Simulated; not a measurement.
# Nb6Sb2, a composed functional: a self-consistent calculation at fixed positions

Program: an electronic-structure code (development build), plane waves with its own PAW datasets. The cell is a known structure type with other elements put in, at an estimated volume. It was generated, and needn't be a real material.

## Input

Lengths are in Å, energies in eV and positions fractional. Keys for the starting density, mixing and convergence are left out.

```yaml
crystal:
  lattice:
    - [5.292375, 0.0, 0.0]
    - [0.0, 5.292375, 0.0]
    - [0.0, 0.0, 5.292375]
  atoms:
    - { symbol: Nb, position: [0.25, 0.0, 0.5] }
    - { symbol: Nb, position: [0.5, 0.75, 0.0] }
    - { symbol: Nb, position: [0.75, 0.0, 0.5] }
    - { symbol: Nb, position: [0.5, 0.25, 0.0] }
    - { symbol: Nb, position: [0.0, 0.5, 0.75] }
    - { symbol: Nb, position: [0.0, 0.5, 0.25] }
    - { symbol: Sb, position: [0.0, 0.0, 0.0] }
    - { symbol: Sb, position: [0.5, 0.5, 0.5] }
kpoints:
  mp_grid: { grid: [2, 2, 2], shift: [0, 0, 0] }
magnetization:
  spin_polarized: false
scf:
  occupations: { method: gaussian, width: 0.0602 }
hamiltonian:
  pseudopotentials: { kind: paw }
  xc:
    exchange: pbe
    correlation: pbe
    exx: [{ coeff: 0.332, omega: 0.64 }, { coeff: 0.108 }]
basis:
  ecutwfc: 420
```

## Result

The hybrid ran on the mesh above. Its free energy and density were then corrected to a 4×4×4 mesh, by adding the change that a PBE run showed between the two meshes.

- Free energy: -40312.2554 eV per cell, -5039.0319 eV per atom (its zero depends on the PAW datasets)
- Valence electrons: 108
- k-points at the start of the run: 4
- Spin: not polarised

Electrons near each atom are the smooth valence density's integral over a sphere (radii in Å: Nb 1.40, Sb 1.40). The spheres may overlap, only waves up to 11 Å⁻¹ are summed, and the values aren't ionic charges.

| Atom | Electrons |
|---|---|
| Nb 1 | 11.43 |
| Nb 2 | 11.43 |
| Nb 3 | 11.43 |
| Nb 4 | 11.43 |
| Nb 5 | 11.43 |
| Nb 6 | 11.43 |
| Sb 7 | 13.38 |
| Sb 8 | 13.38 |

Long-wave Fourier components of the smooth valence density, as its integral over the cell times exp(-iG·r), in electrons:

| h k l | d, Å | Re | Im |
|---|---|---|---|
| 0 1 1 | 3.742 | 3.96 | 0.00 |
| 0 1 -1 | 3.742 | 3.96 | 0.00 |
| 1 0 1 | 3.742 | 3.96 | 0.00 |
| 1 0 -1 | 3.742 | 3.96 | 0.00 |
| 1 1 0 | 3.742 | 3.96 | 0.00 |
| 1 -1 0 | 3.742 | 3.96 | 0.00 |
| 0 0 2 | 2.646 | 27.6 | 0.00 |
| 0 2 0 | 2.646 | 27.6 | 0.00 |
| 2 0 0 | 2.646 | 27.6 | 0.00 |
| 0 1 2 | 2.367 | 19.5 | 0.00 |
| 0 1 -2 | 2.367 | 19.5 | 0.00 |
| 0 2 1 | 2.367 | -19.5 | 0.00 |
| 0 2 -1 | 2.367 | -19.5 | 0.00 |
| 1 0 2 | 2.367 | -19.5 | 0.00 |

This state isn't known to be the ground state.
